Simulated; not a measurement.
# Cs2Bi2Cl6, PBE: a self-consistent calculation at fixed positions

Program: an electronic-structure code (development build), plane waves with its own PAW datasets. The cell is disordered. It was generated, and needn't be a real material.

## Input

Lengths are in Å, energies in eV and positions fractional. Keys for the starting density, mixing and convergence are left out.

```yaml
crystal:
  lattice:
    - [5.707844, 1.529645, 0.516182]
    - [-0.234336, 7.684179, 0.3699]
    - [0.025658, 0.438377, 7.580439]
  atoms:
    - { symbol: Cs, position: [0.389241, 0.43314, 0.290865] }
    - { symbol: Cs, position: [0.220949, 0.734545, 0.773907] }
    - { symbol: Bi, position: [0.188684, 0.217063, 0.878108] }
    - { symbol: Bi, position: [0.823429, 0.460578, 0.620652] }
    - { symbol: Cl, position: [0.669963, 0.223666, 0.90877] }
    - { symbol: Cl, position: [0.067261, 0.122252, 0.486502] }
    - { symbol: Cl, position: [0.560728, 0.053947, 0.591743] }
    - { symbol: Cl, position: [0.687456, 0.76056, 0.035799] }
    - { symbol: Cl, position: [0.902602, 0.111439, 0.186105] }
    - { symbol: Cl, position: [0.39845, 0.898778, 0.293224] }
kpoints:
  mp_grid: { grid: [3, 3, 3], shift: [0.0, 0.0, 0.5] }
magnetization:
  spin_polarized: false
scf:
  occupations: { method: fermi_dirac }
  lower_state_search: "off"
hamiltonian:
  pseudopotentials: { kind: paw }
  xc: pbe
basis:
  ecutwfc: 420
```

## Result

- Free energy: -42616.3113 eV per cell, -4261.6311 eV per atom (its zero depends on the PAW datasets)
- Energy extrapolated to zero smearing: -42616.2091 eV per cell
- Valence electrons: 90
- k-points at the start of the run: 14
- Spin: not polarised

Electrons near each atom are the smooth valence density's integral over a sphere (radii in Å: Cs 1.40, Bi 1.40, Cl 1.28). The spheres may overlap, only waves up to 11 Å⁻¹ are summed, and the values aren't ionic charges.

| Atom | Electrons |
|---|---|
| Cs 1 | 6.68 |
| Cs 2 | 6.69 |
| Bi 3 | 12.58 |
| Bi 4 | 12.67 |
| Cl 5 | 6.13 |
| Cl 6 | 6.08 |
| Cl 7 | 6.13 |
| Cl 8 | 6.11 |
| Cl 9 | 6.12 |
| Cl 10 | 6.08 |

Long-wave Fourier components of the smooth valence density, as its integral over the cell times exp(-iG·r), in electrons:

| h k l | d, Å | Re | Im |
|---|---|---|---|
| 0 0 1 | 7.525 | -0.20 | 11.4 |
| 0 1 0 | 7.460 | 4.64 | -18.4 |
| 1 0 0 | 5.749 | 1.00 | -0.30 |
| 0 1 1 | 5.535 | 11.0 | -7.36 |
| 1 1 0 | 5.144 | -3.12 | -16.6 |
| 0 1 -1 | 5.088 | -2.36 | 6.29 |
| 1 0 1 | 4.764 | -1.95 | 4.36 |
| 1 1 1 | 4.535 | 2.78 | -1.05 |
| 1 0 -1 | 4.395 | -0.44 | -10.1 |
| 1 -1 0 | 4.129 | -0.98 | 2.12 |
| 1 1 -1 | 4.007 | -6.63 | 13.0 |
| 0 0 2 | 3.762 | -1.89 | 1.10 |
| 0 2 0 | 3.730 | -4.62 | -5.07 |
| 1 -1 1 | 3.640 | 21.3 | -1.88 |

This state isn't known to be the ground state.
